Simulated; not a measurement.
# Mg, a composed functional: a self-consistent calculation at fixed positions

Program: an electronic-structure code (development build), plane waves with its own PAW datasets. The system is an isolated atom, molecule or cluster in a periodic box.

## Input

Lengths are in Å, energies in eV and positions fractional. Keys for the starting density, mixing and convergence are left out.

```yaml
crystal:
  lattice:
    - [11.842104, 0.0, 0.0]
    - [0.0, 9.446305, 0.0]
    - [0.0, 0.0, 8.38407]
  atoms:
    - { symbol: Mg, position: [0.428758, 0.527324, 0.795948] }
kpoints:
  mp_grid: { grid: [1, 1, 1], shift: [0.0, 0.0, 0.0] }
magnetization:
  spin_polarized: false
scf:
  occupations: { method: fermi_dirac }
  lower_state_search: "off"
hamiltonian:
  pseudopotentials: { kind: paw }
  xc: { exchange: r2scan, correlation: pbesol }
basis:
  ecutwfc: 500
```

## Result

- Free energy: -1926.6415 eV per cell, -1926.6415 eV per atom (its zero depends on the PAW datasets)
- Energy extrapolated to zero smearing: -1926.6415 eV per cell
- Valence electrons: 10
- k-points at the start of the run: 1
- Spin: not polarised

Electrons near each atom are the smooth valence density's integral over a sphere (radii in Å: Mg 1.40). The spheres may overlap, only waves up to 11 Å⁻¹ are summed, and the values aren't ionic charges.

| Atom | Electrons |
|---|---|
| Mg 1 | 8.67 |

Long-wave Fourier components of the smooth valence density, as its integral over the cell times exp(-iG·r), in electrons:

| h k l | d, Å | Re | Im |
|---|---|---|---|
| 1 0 0 | 11.842 | -8.69 | -4.17 |
| 0 1 0 | 9.446 | -9.31 | 1.61 |
| 0 0 1 | 8.384 | 2.65 | 8.93 |
| 1 1 0 | 7.385 | 8.81 | 2.50 |
| 1 -1 0 | 7.385 | 7.46 | 5.32 |
| 1 0 1 | 6.843 | 1.43 | -8.92 |
| 1 0 -1 | 6.843 | -6.07 | 6.70 |
| 0 1 1 | 6.271 | -3.95 | -7.96 |
| 0 1 -1 | 6.271 | -1.04 | 8.83 |
| 2 0 0 | 5.921 | 5.50 | 6.86 |
| 1 1 1 | 5.542 | 0.11 | 8.66 |
| 1 1 -1 | 5.542 | 4.63 | -7.31 |
| 1 -1 1 | 5.542 | -2.81 | 8.18 |
| 1 -1 -1 | 5.542 | 6.82 | -5.33 |

This state isn't known to be the ground state.
